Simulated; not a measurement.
# SnNiMo, PBE: a self-consistent calculation at fixed positions

Program: an electronic-structure code (development build), plane waves with its own PAW datasets. The cell is a known structure type with other elements put in, then strained and with its atoms displaced. It was generated, and needn't be a real material.

## Input

Lengths are in Å, energies in eV and positions fractional. Keys for the starting density, mixing and convergence are left out.

```yaml
crystal:
  lattice:
    - [0.037664, 3.13248, 3.08987]
    - [3.129523, 0.131905, 2.995629]
    - [3.217007, 3.125723, 0.044421]
  atoms:
    - { symbol: Sn, position: [0.999422, 0.005935, 0.989921] }
    - { symbol: Ni, position: [0.233955, 0.25334, 0.257422] }
    - { symbol: Mo, position: [0.514866, 0.503468, 0.489628] }
kpoints:
  mp_grid: { grid: [5, 5, 5], shift: [0.0, 0.5, 0.5] }
magnetization:
  spin_polarized: false
scf:
  occupations: { method: fermi_dirac }
  lower_state_search: "off"
hamiltonian:
  pseudopotentials: { kind: paw }
  xc: pbe
basis:
  ecutwfc: 420
```

## Result

- Free energy: -16818.9062 eV per cell, -5606.3021 eV per atom (its zero depends on the PAW datasets)
- Energy extrapolated to zero smearing: -16818.7987 eV per cell
- Valence electrons: 46
- k-points at the start of the run: 63
- Spin: not polarised

Electrons near each atom are the smooth valence density's integral over a sphere (radii in Å: Sn 1.40, Ni 1.38, Mo 1.40). The spheres may overlap, only waves up to 11 Å⁻¹ are summed, and the values aren't ionic charges.

| Atom | Electrons |
|---|---|
| Sn 1 | 12.33 |
| Ni 2 | 17.84 |
| Mo 3 | 12.38 |

Long-wave Fourier components of the smooth valence density, as its integral over the cell times exp(-iG·r), in electrons:

| h k l | d, Å | Re | Im |
|---|---|---|---|
| 1 1 1 | 3.636 | -0.17 | 15.5 |
| 1 0 0 | 3.580 | 1.85 | -13.7 |
| 0 0 1 | 3.563 | -0.36 | -14.6 |
| 0 1 0 | 3.433 | 0.05 | -14.6 |
| 0 1 1 | 3.152 | 2.61 | 1.52 |
| 1 0 1 | 3.059 | 2.32 | -0.42 |
| 1 1 0 | 3.018 | 2.19 | -2.27 |
| 1 1 2 | 2.241 | 22.7 | 0.48 |
| 2 1 1 | 2.200 | 22.1 | 0.97 |
| 1 0 -1 | 2.199 | 22.0 | 0.50 |
| 1 2 1 | 2.161 | 21.8 | -0.26 |
| 1 -1 0 | 2.152 | 21.6 | 1.22 |
| 0 1 -1 | 2.100 | 21.1 | -0.69 |
| 0 1 2 | 1.910 | 2.04 | 9.89 |

This state isn't known to be the ground state.
